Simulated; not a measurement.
# Zn4Au2Cu2, r2SCAN: a self-consistent calculation at fixed positions

Program: an electronic-structure code (development build), plane waves with its own PAW datasets. The cell is a crystal's, with a point defect. It was generated, and needn't be a real material.

## Input

Lengths are in Å, energies in eV and positions fractional. Keys for the starting density, mixing and convergence are left out.

```yaml
crystal:
  lattice:
    - [-3.216529, 6.274543, 3.007758]
    - [3.083255, -0.109024, 3.092532]
    - [2.97717, 3.019062, -0.002939]
  atoms:
    - { symbol: Zn, position: [0.123611, 0.383372, 0.231652] }
    - { symbol: Zn, position: [0.632788, 0.882215, 0.213312] }
    - { symbol: Au, position: [0.386619, 0.154442, 0.704052] }
    - { symbol: Zn, position: [0.869718, 0.613295, 0.724405] }
    - { symbol: Zn, position: [0.010136, 0.032501, 0.998396] }
    - { symbol: Au, position: [0.483302, 0.496456, 0.023833] }
    - { symbol: Cu, position: [0.260708, 0.76367, 0.50923] }
    - { symbol: Cu, position: [0.751438, 0.255621, 0.502273] }
kpoints:
  mp_grid: { grid: [3, 5, 5], shift: [0.0, 0.5, 0.0] }
magnetization:
  spin_polarized: false
scf:
  occupations: { method: fermi_dirac }
  lower_state_search: "off"
hamiltonian:
  pseudopotentials: { kind: paw }
  xc: r2scan
basis:
  ecutwfc: 500
```

## Result

- Free energy: -52891.4856 eV per cell, -6611.4357 eV per atom (its zero depends on the PAW datasets)
- Energy extrapolated to zero smearing: -52891.4472 eV per cell
- Valence electrons: 124
- k-points at the start of the run: 38
- Spin: not polarised

Electrons near each atom are the smooth valence density's integral over a sphere (radii in Å: Zn 1.40, Au 1.40, Cu 1.40). The spheres may overlap, only waves up to 11 Å⁻¹ are summed, and the values aren't ionic charges.

| Atom | Electrons |
|---|---|
| Zn 1 | 11.36 |
| Zn 2 | 11.33 |
| Au 3 | 18.20 |
| Zn 4 | 11.27 |
| Zn 5 | 11.35 |
| Au 6 | 18.18 |
| Cu 7 | 18.57 |
| Cu 8 | 18.55 |

Long-wave Fourier components of the smooth valence density, as the integral over the cell of the density times exp(-iG·r), in electrons:

| h k l | d, Å | Re | Im |
|---|---|---|---|
| 1 0 0 | 7.178 | -12.2 | -5.24 |
| 0 1 0 | 3.753 | -3.16 | -7.49 |
| 1 0 1 | 3.686 | 0.60 | -1.87 |
| 1 -1 0 | 3.655 | -8.15 | -2.50 |
| 0 1 1 | 3.649 | -1.44 | 3.60 |
| 2 0 0 | 3.589 | -8.29 | 8.13 |
| 0 0 1 | 3.492 | -10.9 | 3.00 |
| 1 1 1 | 3.488 | -7.73 | -2.33 |
| 2 0 1 | 3.102 | 12.6 | -9.60 |
| 1 1 0 | 3.072 | 12.3 | -0.34 |
| 1 -1 -1 | 3.060 | 12.5 | 11.9 |
| 2 -1 0 | 2.917 | -5.33 | 1.07 |
| 2 1 1 | 2.794 | -0.59 | 0.33 |
| 1 0 -1 | 2.781 | -2.68 | 1.40 |

This state isn't known to be the ground state.
